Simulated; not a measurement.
# Cd2Ge2Li4S8, r2SCAN: a self-consistent calculation at fixed positions

Program: an electronic-structure code (development build), plane waves with its own PAW datasets. The cell is a slab in vacuum. It was generated, and needn't be a real material.

## Input

Lengths are in Å, energies in eV and positions fractional. Keys for the starting density, mixing and convergence are left out.

```yaml
crystal:
  lattice:
    - [7.876024, 0.0, 0.0]
    - [-0.008421, 6.969749, 0.0]
    - [0.0, 0.0, 21.19451983]
  atoms:
    - { symbol: Cd, position: [0.005931, 0.844268, 0.5977897] }
    - { symbol: Cd, position: [0.496703, 0.18404, 0.43661993] }
    - { symbol: Ge, position: [0.500709, 0.838291, 0.59895293] }
    - { symbol: Ge, position: [0.999501, 0.166465, 0.4507098] }
    - { symbol: Li, position: [0.762378, 0.666732, 0.44536585] }
    - { symbol: Li, position: [0.745173, 0.340074, 0.59555007] }
    - { symbol: Li, position: [0.257798, 0.689885, 0.44966706] }
    - { symbol: Li, position: [0.240706, 0.311214, 0.59434431] }
    - { symbol: S, position: [0.978102, 0.860591, 0.41084548] }
    - { symbol: S, position: [0.512255, 0.172394, 0.55846403] }
    - { symbol: S, position: [0.724369, 0.674786, 0.56268285] }
    - { symbol: S, position: [0.773167, 0.352815, 0.40453764] }
    - { symbol: S, position: [0.27074, 0.650909, 0.55268952] }
    - { symbol: S, position: [0.238099, 0.3422, 0.40557064] }
    - { symbol: S, position: [0.513692, 0.808216, 0.40104707] }
    - { symbol: S, position: [0.026983, 0.178055, 0.55990988] }
kpoints:
  mp_grid: { grid: [3, 3, 1], shift: [0.0, 0.5, 0.0] }
magnetization:
  spin_polarized: false
scf:
  occupations: { method: gaussian, width: 0.0954 }
  lower_state_search: "off"
hamiltonian:
  pseudopotentials: { kind: paw }
  xc: r2scan
efield:
  axis: 3
  dipole_correction: true
basis:
  ecutwfc: 500
```

## Result

- Free energy: -33217.1572 eV per cell, -2076.0723 eV per atom (its zero depends on the PAW datasets)
- Energy extrapolated to zero smearing: -33217.1175 eV per cell
- Valence electrons: 128
- k-points at the start of the run: 5
- Spin: not polarised

Electrons near each atom are the smooth valence density's integral over a sphere (radii in Å: Cd 1.40, Ge 1.40, Li 1.40, S 1.32). The spheres may overlap, only waves up to 11 Å⁻¹ are summed, and the values aren't ionic charges.

| Atom | Electrons |
|---|---|
| Cd 1 | 18.61 |
| Cd 2 | 18.70 |
| Ge 3 | 12.79 |
| Ge 4 | 12.86 |
| Li 5 | 2.98 |
| Li 6 | 2.68 |
| Li 7 | 2.88 |
| Li 8 | 3.02 |
| S 9 | 5.20 |
| S 10 | 5.30 |
| S 11 | 5.35 |
| S 12 | 5.20 |
| S 13 | 5.27 |
| S 14 | 5.21 |
| S 15 | 5.07 |
| S 16 | 5.44 |

Long-wave Fourier components of the smooth valence density, as the integral over the cell of the density times exp(-iG·r), in electrons:

| h k l | d, Å | Re | Im |
|---|---|---|---|
| 0 0 1 | 21.195 | -111 | 4.01 |
| 0 0 2 | 10.597 | 66.9 | -5.18 |
| 1 0 0 | 7.876 | -0.60 | -0.34 |
| 1 0 1 | 7.383 | 1.41 | 5.79 |
| 1 0 -1 | 7.383 | -0.27 | -4.74 |
| 0 0 3 | 7.065 | -12.7 | 1.84 |
| 0 1 0 | 6.970 | 24.7 | -1.57 |
| 0 1 1 | 6.621 | -41.5 | 8.73 |
| 0 1 -1 | 6.621 | -0.92 | -0.62 |
| 1 0 2 | 6.321 | -1.86 | -9.68 |
| 1 0 -2 | 6.321 | 0.86 | 7.76 |
| 0 1 2 | 5.823 | 46.1 | -16.3 |
| 0 1 -2 | 5.823 | -21.8 | -3.53 |
| 0 0 4 | 5.299 | -33.1 | 5.74 |

This state isn't known to be the ground state.
